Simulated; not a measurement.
# La2Co2AlH, a composed functional: a self-consistent calculation at fixed positions

Program: an electronic-structure code (development build), plane waves with its own PAW datasets. The cell is a known structure type with other elements put in, at an estimated volume. It was generated, and needn't be a real material.

## Input

Lengths are in Å, energies in eV and positions fractional. Keys for the starting density, mixing and convergence are left out.

```yaml
crystal:
  lattice:
    - [-2.102161, 3.07283, 4.567469]
    - [4.204322, 0.0, 0.0]
    - [2.102161, 3.07283, -4.567469]
  atoms:
    - { symbol: La, position: [0.18923, 0.68923, 0.81077] }
    - { symbol: La, position: [0.81077, 0.31077, 0.18923] }
    - { symbol: Co, position: [0.29332, 0.0, 0.29332] }
    - { symbol: Co, position: [0.70668, 0.0, 0.70668] }
    - { symbol: Al, position: [0.5, 0.5, 0.5] }
    - { symbol: H, position: [0.0, 0.0, 0.0] }
kpoints:
  mp_grid: { grid: [2, 3, 2], shift: [0, 0, 0] }
magnetization:
  spin_polarized: false
scf:
  occupations: { method: fermi_dirac }
hamiltonian:
  pseudopotentials: { kind: paw }
  xc: { exchange: pbesol, correlation: pbesol, exx: { coeff: 0.316 } }
basis:
  ecutwfc: 420
```

## Result

The hybrid ran on the mesh above. Its free energy and density were then corrected to a 4×5×4 mesh, by adding the change that a PBEsol run showed between the two meshes.

- Free energy: -23145.0418 eV per cell, -3857.5070 eV per atom (its zero depends on the PAW datasets)
- Valence electrons: 60
- k-points at the start of the run: 6
- Spin: not polarised

Electrons near each atom are the smooth valence density's integral over a sphere (radii in Å: La 1.40, Co 1.39, Al 1.40, H 0.66). The spheres may overlap, only waves up to 11 Å⁻¹ are summed, and the values aren't ionic charges.

| Atom | Electrons |
|---|---|
| La 1 | 8.11 |
| La 2 | 8.11 |
| Co 3 | 16.76 |
| Co 4 | 16.76 |
| Al 5 | 2.22 |
| H 6 | 0.66 |

Long-wave Fourier components of the smooth valence density, as its integral over the cell times exp(-iG·r), in electrons:

| h k l | d, Å | Re | Im |
|---|---|---|---|
| 0 0 1 | 5.099 | -3.71 | 0.00 |
| 1 0 0 | 5.099 | -3.71 | 0.00 |
| 1 0 -1 | 4.567 | 22.5 | 0.00 |
| 0 1 0 | 3.819 | 23.7 | 0.00 |
| 1 -1 -1 | 3.819 | 23.7 | 0.00 |
| 0 1 1 | 3.470 | -15.6 | 0.00 |
| 1 -1 0 | 3.470 | -15.6 | 0.00 |
| 1 0 1 | 3.073 | -12.8 | 0.00 |
| 0 1 -1 | 2.763 | -0.66 | 0.00 |
| 1 1 0 | 2.763 | -0.66 | 0.00 |
| 1 -1 -2 | 2.763 | -0.70 | 0.00 |
| 2 -1 -1 | 2.763 | -0.70 | 0.00 |
| 1 0 -2 | 2.728 | -12.2 | 0.00 |
| 2 0 -1 | 2.728 | -12.2 | 0.00 |

This state isn't known to be the ground state.
